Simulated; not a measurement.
# Cu4F16Na8, LDA +U: a self-consistent calculation at fixed positions

Program: an electronic-structure code (development build), plane waves with its own PAW datasets. The cell is a slab in vacuum. It was generated, and needn't be a real material.

## Input

Lengths are in Å, energies in eV and positions fractional. Keys for the starting density, mixing and convergence are left out.

```yaml
crystal:
  lattice:
    - [3.268517, 0.0, 0.0]
    - [0.307147, -10.921007, 0.0]
    - [0.0, 0.0, 17.475862]
  atoms:
    - { symbol: Cu, position: [0.095573, 0.220985, 0.214497], spin: -3.0 }
    - { symbol: Cu, position: [0.146476, 0.463642, 0.485058], spin: -3.0 }
    - { symbol: Cu, position: [0.054701, 0.702884, 0.21647], spin: 3.0 }
    - { symbol: Cu, position: [0.16493, 0.968477, 0.475286], spin: -3.0 }
    - { symbol: F, position: [0.504043, 0.61307, 0.161028] }
    - { symbol: F, position: [0.568352, 0.874832, 0.435668] }
    - { symbol: F, position: [0.553851, 0.963973, 0.020966] }
    - { symbol: F, position: [0.698712, 0.235793, 0.286224] }
    - { symbol: F, position: [0.691189, 0.819552, 0.26225] }
    - { symbol: F, position: [0.672124, 0.096112, 0.537879] }
    - { symbol: F, position: [0.464309, 0.18153, 0.12957] }
    - { symbol: F, position: [0.583687, 0.450231, 0.414221] }
    - { symbol: Na, position: [0.505332, 0.199753, 0.011414] }
    - { symbol: Na, position: [0.582504, 0.460859, 0.284561] }
    - { symbol: Na, position: [0.533357, 0.733401, 0.049785] }
    - { symbol: Na, position: [0.619547, 0.008697, 0.317364] }
    - { symbol: Na, position: [0.574006, 0.968097, 0.151551] }
    - { symbol: Na, position: [0.629394, 0.242574, 0.423159] }
    - { symbol: Na, position: [0.540338, 0.41928, 0.104753] }
    - { symbol: Na, position: [0.640509, 0.682643, 0.381567] }
    - { symbol: F, position: [0.064114, 0.373419, 0.199129] }
    - { symbol: F, position: [0.100335, 0.651697, 0.473676] }
    - { symbol: F, position: [0.057832, 0.81857, 0.135497] }
    - { symbol: F, position: [0.127786, 0.072865, 0.395838] }
    - { symbol: F, position: [0.114793, 0.038776, 0.238427] }
    - { symbol: F, position: [0.145596, 0.296983, 0.502281] }
    - { symbol: F, position: [0.010301, 0.332478, 0.024774] }
    - { symbol: F, position: [0.056645, 0.6189, 0.301401] }
kpoints:
  mp_grid: { grid: [6, 2, 1], shift: [0.0, 0.0, 0.0] }
magnetization:
  spin_polarized: true
scf:
  occupations: { method: fermi_dirac }
  lower_state_search: "off"
hamiltonian:
  pseudopotentials: { kind: paw }
  xc: lda
  hubbard:
    projectors: all-electron-ortho-atomic
    sites: [{ species: Cu, l: d, u_eff: 5.91 }]
basis:
  ecutwfc: 420
```

## Result

- Free energy: -50662.0438 eV per cell, -1809.3587 eV per atom (its zero depends on the PAW datasets)
- Valence electrons: 260
- Spin: collinear

Electrons near each atom are the smooth valence density's integral over a sphere (radii in Å: Cu 1.40, F 0.96, Na 1.40). The spheres may overlap, only waves up to 11 Å⁻¹ are summed, and the values aren't ionic charges. The spin moments are the program's own, from other spheres that don't overlap.

| Atom | Electrons | Spin moment, μB |
|---|---|---|
| Cu 1 | 19.67 | -0.71 |
| Cu 2 | 18.71 | -0.56 |
| Cu 3 | 19.40 | 0.70 |
| Cu 4 | 18.84 | -0.67 |
| F 5 | 6.67 | 0.04 |
| F 6 | 6.70 | -0.07 |
| F 7 | 6.58 | 0.10 |
| F 8 | 6.71 | -0.06 |
| F 9 | 6.67 | 0.09 |
| F 10 | 6.53 | -0.15 |
| F 11 | 6.68 | -0.06 |
| F 12 | 6.69 | -0.07 |
| Na 13 | 8.47 | 0.00 |
| Na 14 | 8.33 | 0.00 |
| Na 15 | 8.21 | 0.00 |
| Na 16 | 8.58 | 0.00 |
| Na 17 | 8.43 | 0.00 |
| Na 18 | 8.44 | 0.00 |
| Na 19 | 8.35 | 0.00 |
| Na 20 | 8.50 | 0.00 |
| F 21 | 6.80 | -0.06 |
| F 22 | 6.62 | -0.05 |
| F 23 | 6.69 | 0.06 |
| F 24 | 6.72 | -0.07 |
| F 25 | 6.70 | -0.05 |
| F 26 | 6.66 | -0.09 |
| F 27 | 6.67 | 0.00 |
| F 28 | 6.77 | 0.05 |

Long-wave Fourier components of the smooth valence density, as the integral over the cell of the density times exp(-iG·r), in electrons:

| h k l | d, Å | Re | Im |
|---|---|---|---|
| 0 0 1 | 17.476 | -33.1 | -146 |
| 0 1 0 | 10.921 | 6.66 | -14.4 |
| 0 1 1 | 9.261 | 3.66 | 0.45 |
| 0 1 -1 | 9.261 | 0.98 | 0.81 |
| 0 0 2 | 8.738 | 16.4 | -7.75 |
| 0 1 2 | 6.823 | 1.40 | -13.3 |
| 0 1 -2 | 6.823 | 7.56 | -12.7 |
| 0 0 3 | 5.825 | -52.8 | -14.5 |
| 0 2 0 | 5.460 | -5.47 | -2.23 |
| 0 2 1 | 5.212 | -50.6 | 19.1 |
| 0 2 -1 | 5.212 | -29.2 | -17.6 |
| 0 1 3 | 5.140 | 10.2 | 0.95 |
| 0 1 -3 | 5.140 | -0.49 | 0.26 |
| 0 2 2 | 4.631 | 34.3 | 47.1 |

This state isn't known to be the ground state.
